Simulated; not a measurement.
# Sn2As2Na2, PBE: a self-consistent calculation at fixed positions

Program: an electronic-structure code (development build), plane waves with its own PAW datasets. The cell is a slab in vacuum. It was generated, and needn't be a real material.

## Input

Lengths are in Å, energies in eV and positions fractional. Keys for the starting density, mixing and convergence are left out.

```yaml
crystal:
  lattice:
    - [4.017011, 0.0, 0.0]
    - [-0.292562, 11.416575, 0.0]
    - [0.0, 0.0, 19.38155183]
  atoms:
    - { symbol: Sn, position: [0.048489, 0.380209, 0.4438153] }
    - { symbol: Sn, position: [0.066574, 0.845944, 0.43856137] }
    - { symbol: As, position: [0.568353, 0.480356, 0.50756776] }
    - { symbol: As, position: [0.035837, 0.972661, 0.5570556] }
    - { symbol: Na, position: [0.135745, 0.641126, 0.56143863] }
    - { symbol: Na, position: [0.59802, 0.143161, 0.50977028] }
kpoints:
  mp_grid: { grid: [5, 2, 1], shift: [0.5, 0.0, 0.0] }
magnetization:
  spin_polarized: false
scf:
  occupations: { method: fermi_dirac, width: 0.0388 }
  lower_state_search: "off"
hamiltonian:
  pseudopotentials: { kind: paw }
  xc: pbe
efield:
  axis: 3
  dipole_correction: true
  amplitude: -0.225
basis:
  ecutwfc: 420
```

## Result

- Free energy: -24732.0524 eV per cell, -4122.0087 eV per atom (its zero depends on the PAW datasets)
- Energy extrapolated to zero smearing: -24732.0385 eV per cell
- Valence electrons: 76
- k-points at the start of the run: 6
- Spin: not polarised

Electrons near each atom are the smooth valence density's integral over a sphere (radii in Å: Sn 1.40, As 1.40, Na 1.40). The spheres may overlap, only waves up to 11 Å⁻¹ are summed, and the values aren't ionic charges.

| Atom | Electrons |
|---|---|
| Sn 1 | 12.17 |
| Sn 2 | 12.02 |
| As 3 | 14.02 |
| As 4 | 13.77 |
| Na 5 | 8.21 |
| Na 6 | 8.21 |

Long-wave Fourier components of the smooth valence density, as the integral over the cell of the density times exp(-iG·r), in electrons:

| h k l | d, Å | Re | Im |
|---|---|---|---|
| 0 0 1 | 19.382 | -71.5 | -0.09 |
| 0 1 0 | 11.417 | -2.30 | 2.47 |
| 0 1 1 | 9.837 | 0.92 | 1.63 |
| 0 1 -1 | 9.837 | 4.61 | -4.79 |
| 0 0 2 | 9.691 | 59.2 | -0.28 |
| 0 1 2 | 7.388 | -0.58 | -6.61 |
| 0 1 -2 | 7.388 | -7.38 | 4.96 |
| 0 0 3 | 6.460 | -42.2 | 1.30 |
| 0 2 0 | 5.708 | 18.7 | 14.9 |
| 0 1 3 | 5.623 | 1.12 | 11.4 |
| 0 1 -3 | 5.623 | 9.96 | -3.16 |
| 0 2 1 | 5.476 | -8.54 | -7.67 |
| 0 2 -1 | 5.476 | -27.7 | -19.1 |
| 0 2 2 | 4.918 | -0.89 | -1.02 |

This state isn't known to be the ground state.
